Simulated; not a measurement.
# HgAgK2Br6, PBE with spin-orbit coupling: a self-consistent calculation at fixed positions

Program: an electronic-structure code (development build), plane waves with its own PAW datasets. The cell is a known structure type with other elements put in, at an estimated volume. It was generated, and needn't be a real material.

## Input

Lengths are in Å, energies in eV and positions fractional. Keys for the starting density, mixing and convergence are left out.

```yaml
crystal:
  lattice:
    - [0.0, 5.56045, 5.56045]
    - [5.56045, 0.0, 5.56045]
    - [5.56045, 5.56045, 0.0]
  atoms:
    - { symbol: Hg, position: [0.0, 0.0, 0.0] }
    - { symbol: Ag, position: [0.5, 0.5, 0.5] }
    - { symbol: K, position: [0.25, 0.25, 0.25] }
    - { symbol: K, position: [0.75, 0.75, 0.75] }
    - { symbol: Br, position: [0.25055, 0.74945, 0.25055] }
    - { symbol: Br, position: [0.25055, 0.74945, 0.74945] }
    - { symbol: Br, position: [0.74945, 0.25055, 0.74945] }
    - { symbol: Br, position: [0.74945, 0.25055, 0.25055] }
    - { symbol: Br, position: [0.25055, 0.25055, 0.74945] }
    - { symbol: Br, position: [0.74945, 0.74945, 0.25055] }
kpoints:
  mp_grid: { grid: [3, 3, 3], shift: [0.0, 0.0, 0.0] }
magnetization:
  noncollinear: true
  spin_orbit: true
scf:
  occupations: { method: fermi_dirac }
hamiltonian:
  pseudopotentials: { kind: paw_fr }
  xc: pbe
basis:
  ecutwfc: 420
```

## Result

- Free energy: -41232.6903 eV per cell, -4123.2690 eV per atom (its zero depends on the PAW datasets)
- Energy extrapolated to zero smearing: -41232.6352 eV per cell
- Valence electrons: 99
- k-points at the start of the run: 4
- Spin: spinor wavefunctions, with every site's spin moment under 0.01 μB

Electrons near each atom are the smooth valence density's integral over a sphere (radii in Å: Hg 1.40, Ag 1.40, K 1.40, Br 1.40). The spheres may overlap, only waves up to 11 Å⁻¹ are summed, and the values aren't ionic charges.

| Atom | Electrons |
|---|---|
| Hg 1 | 18.43 |
| Ag 2 | 17.86 |
| K 3 | 7.75 |
| K 4 | 7.75 |
| Br 5 | 6.03 |
| Br 6 | 6.03 |
| Br 7 | 6.03 |
| Br 8 | 6.03 |
| Br 9 | 6.03 |
| Br 10 | 6.03 |

Long-wave Fourier components of the smooth valence density, as its integral over the cell times exp(-iG·r), in electrons:

| h k l | d, Å | Re | Im |
|---|---|---|---|
| 0 0 1 | 6.421 | 0.49 | 0.00 |
| 0 1 0 | 6.421 | 0.49 | 0.00 |
| 1 0 0 | 6.421 | 0.49 | 0.00 |
| 1 1 1 | 6.421 | 0.49 | 0.00 |
| 0 1 1 | 5.560 | 30.2 | 0.00 |
| 1 0 1 | 5.560 | 30.2 | 0.00 |
| 1 1 0 | 5.560 | 30.2 | 0.00 |
| 0 1 -1 | 3.932 | 33.2 | 0.00 |
| 1 0 -1 | 3.932 | 33.2 | 0.00 |
| 1 1 2 | 3.932 | 33.2 | 0.00 |
| 1 2 1 | 3.932 | 33.2 | 0.00 |
| 1 -1 0 | 3.932 | 33.2 | 0.00 |
| 2 1 1 | 3.932 | 33.2 | 0.00 |
| 0 0 2 | 3.210 | -3.62 | 0.00 |

This state isn't known to be the ground state.
